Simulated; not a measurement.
# CaGe3, a composed functional: a self-consistent calculation at fixed positions

Program: an electronic-structure code (development build), plane waves with its own PAW datasets. The cell is a known structure type with other elements put in, at an estimated volume. It was generated, and needn't be a real material.

## Input

Lengths are in Å, energies in eV and positions fractional. Keys for the starting density, mixing and convergence are left out.

```yaml
crystal:
  lattice:
    - [4.282355, 0.0, 0.0]
    - [0.0, 4.282355, 0.0]
    - [0.0, 0.0, 4.282355]
  atoms:
    - { symbol: Ca, position: [0.0, 0.0, 0.0] }
    - { symbol: Ge, position: [0.0, 0.5, 0.5] }
    - { symbol: Ge, position: [0.5, 0.0, 0.5] }
    - { symbol: Ge, position: [0.5, 0.5, 0.0] }
kpoints:
  mp_grid: { grid: [4, 4, 4], shift: [0.5, 0.5, 0.5] }
magnetization:
  spin_polarized: false
scf:
  occupations: { method: fermi_dirac }
  lower_state_search: "off"
hamiltonian:
  pseudopotentials: { kind: paw }
  xc:
    exchange: { pbe: { weight: 1.0, kappa: 0.993, mu: 0.1202 } }
    correlation: pbesol
basis:
  ecutwfc: 420
```

## Result

- Free energy: -14552.1713 eV per cell, -3638.0428 eV per atom (its zero depends on the PAW datasets)
- Energy extrapolated to zero smearing: -14552.1466 eV per cell
- Valence electrons: 52
- k-points at the start of the run: 4
- Spin: not polarised

Electrons near each atom are the smooth valence density's integral over a sphere (radii in Å: Ca 1.40, Ge 1.40). The spheres may overlap, only waves up to 11 Å⁻¹ are summed, and the values aren't ionic charges.

| Atom | Electrons |
|---|---|
| Ca 1 | 8.69 |
| Ge 2 | 12.82 |
| Ge 3 | 12.82 |
| Ge 4 | 12.82 |

Long-wave Fourier components of the smooth valence density, as the integral over the cell of the density times exp(-iG·r), in electrons:

| h k l | d, Å | Re | Im |
|---|---|---|---|
| 0 0 1 | 4.282 | -4.15 | 0.00 |
| 0 1 0 | 4.282 | -4.15 | 0.00 |
| 1 0 0 | 4.282 | -4.15 | 0.00 |
| 0 1 1 | 3.028 | -4.07 | 0.00 |
| 0 1 -1 | 3.028 | -4.07 | 0.00 |
| 1 0 1 | 3.028 | -4.07 | 0.00 |
| 1 0 -1 | 3.028 | -4.07 | 0.00 |
| 1 1 0 | 3.028 | -4.07 | 0.00 |
| 1 -1 0 | 3.028 | -4.07 | 0.00 |
| 1 1 1 | 2.472 | 30.2 | 0.00 |
| 1 1 -1 | 2.472 | 30.2 | 0.00 |
| 1 -1 1 | 2.472 | 30.2 | 0.00 |
| 1 -1 -1 | 2.472 | 30.2 | 0.00 |
| 0 0 2 | 2.141 | 26.9 | 0.00 |

This state isn't known to be the ground state.
